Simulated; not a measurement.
# Sb2O2Li, a composed functional: a self-consistent calculation at fixed positions

Program: an electronic-structure code (development build), plane waves with its own PAW datasets. The cell is a crystal's, with a point defect. It was generated, and needn't be a real material.

## Input

Lengths are in Å, energies in eV and positions fractional. Keys for the starting density, mixing and convergence are left out.

```yaml
crystal:
  lattice:
    - [-2.763238, 5.574165, 2.986246]
    - [2.770057, 0.050613, 2.891838]
    - [2.857998, 2.853127, -0.037328]
  atoms:
    - { symbol: Sb, position: [0.002605, 0.00477, 0.007054] }
    - { symbol: Sb, position: [0.500202, 0.499972, 0.013104] }
    - { symbol: O, position: [0.24716, 0.752489, 0.500656] }
    - { symbol: O, position: [0.747632, 0.234589, 0.514523] }
    - { symbol: Li, position: [0.340861, 0.133201, 0.777212] }
kpoints:
  mp_grid: { grid: [3, 5, 5], shift: [0.0, 0.0, 0.0] }
magnetization:
  spin_polarized: false
scf:
  occupations: { method: tetrahedron }
  lower_state_search: "off"
hamiltonian:
  pseudopotentials: { kind: paw }
  xc: { exchange: r2scan, correlation: pbe }
basis:
  ecutwfc: 500
```

## Result

- Free energy: -14332.6406 eV per cell, -2866.5281 eV per atom (its zero depends on the PAW datasets)
- Valence electrons: 45
- k-points at the start of the run: 38
- Spin: not polarised

Electrons near each atom are the smooth valence density's integral over a sphere (radii in Å: Sb 1.40, O 0.95, Li 1.40). The spheres may overlap, only waves up to 11 Å⁻¹ are summed, and the values aren't ionic charges.

| Atom | Electrons |
|---|---|
| Sb 1 | 12.68 |
| Sb 2 | 12.76 |
| O 3 | 5.41 |
| O 4 | 5.35 |
| Li 5 | 3.34 |

Long-wave Fourier components of the smooth valence density, as its integral over the cell times exp(-iG·r), in electrons:

| h k l | d, Å | Re | Im |
|---|---|---|---|
| 1 0 0 | 6.577 | -1.41 | -2.36 |
| 0 1 0 | 3.465 | 1.90 | -1.75 |
| 1 0 1 | 3.434 | 1.08 | -1.13 |
| 0 1 1 | 3.407 | 1.59 | 1.13 |
| 0 0 1 | 3.355 | 9.87 | 1.19 |
| 1 1 1 | 3.298 | 9.30 | -3.66 |
| 2 0 0 | 3.288 | 8.51 | 1.11 |
| 1 -1 0 | 3.218 | 9.70 | -1.51 |
| 1 1 0 | 2.933 | 24.1 | -0.22 |
| 1 -1 -1 | 2.810 | 23.5 | 0.57 |
| 2 0 1 | 2.806 | 23.3 | -1.93 |
| 1 0 -1 | 2.681 | -1.28 | 0.20 |
| 2 1 1 | 2.636 | -1.41 | 0.71 |
| 2 -1 0 | 2.531 | -2.08 | 0.45 |

This state isn't known to be the ground state.
